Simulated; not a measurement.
# O4TbBi2I, PBE: a self-consistent calculation at fixed positions

Program: an electronic-structure code (development build), plane waves with its own PAW datasets. The cell is disordered. It was generated, and needn't be a real material.

## Input

Lengths are in Å, energies in eV and positions fractional. Keys for the starting density, mixing and convergence are left out.

```yaml
crystal:
  lattice:
    - [5.890072, 0.015953, 1.659181]
    - [-0.420553, 4.358538, 0.422525]
    - [0.048795, 0.149223, 6.335269]
  atoms:
    - { symbol: O, position: [0.486089, 0.576871, 0.811269] }
    - { symbol: O, position: [0.3086, 0.765142, 0.149487] }
    - { symbol: O, position: [0.008477, 0.523563, 0.897044] }
    - { symbol: O, position: [0.773824, 0.964423, 0.670069] }
    - { symbol: Tb, position: [0.265565, 0.080491, 0.67192] }
    - { symbol: Bi, position: [0.682619, 0.644558, 0.382825] }
    - { symbol: Bi, position: [0.639954, 0.179401, 0.038728] }
    - { symbol: I, position: [0.11604, 0.239232, 0.205967] }
kpoints:
  mp_grid: { grid: [3, 4, 3], shift: [0.5, 0.0, 0.0] }
magnetization:
  spin_polarized: false
scf:
  occupations: { method: fermi_dirac }
  lower_state_search: "off"
hamiltonian:
  pseudopotentials: { kind: paw }
  xc: pbe
basis:
  ecutwfc: 420
```

## Result

- Free energy: -44506.8177 eV per cell, -5563.3522 eV per atom (its zero depends on the PAW datasets)
- Energy extrapolated to zero smearing: -44506.3222 eV per cell
- Valence electrons: 90
- k-points at the start of the run: 19
- Spin: not polarised

Electrons near each atom are the smooth valence density's integral over a sphere (radii in Å: O 0.95, Tb 1.40, Bi 1.40, I 1.40). The spheres may overlap, only waves up to 11 Å⁻¹ are summed, and the values aren't ionic charges.

| Atom | Electrons |
|---|---|
| O 1 | 5.38 |
| O 2 | 5.41 |
| O 3 | 5.42 |
| O 4 | 5.36 |
| Tb 5 | 16.64 |
| Bi 6 | 12.67 |
| Bi 7 | 12.60 |
| I 8 | 14.94 |

Long-wave Fourier components of the smooth valence density, as its integral over the cell times exp(-iG·r), in electrons:

| h k l | d, Å | Re | Im |
|---|---|---|---|
| 0 0 1 | 6.025 | 6.38 | -1.90 |
| 1 0 0 | 5.847 | -4.75 | -5.45 |
| 1 0 1 | 4.974 | 6.21 | -6.19 |
| 0 1 0 | 4.346 | 7.22 | -11.3 |
| 0 1 1 | 3.789 | -6.90 | -0.94 |
| 1 0 -1 | 3.696 | -3.49 | 4.13 |
| 1 -1 0 | 3.670 | 9.88 | -0.40 |
| 1 1 0 | 3.330 | -10.6 | -16.9 |
| 1 1 1 | 3.325 | 1.38 | 11.8 |
| 0 1 -1 | 3.308 | -2.67 | -17.3 |
| 1 -1 1 | 3.223 | -9.44 | 5.36 |
| 1 0 2 | 3.062 | -23.4 | 15.8 |
| 1 -1 -1 | 3.053 | -28.9 | 6.26 |
| 0 0 2 | 3.012 | -13.2 | -11.3 |

This state isn't known to be the ground state.
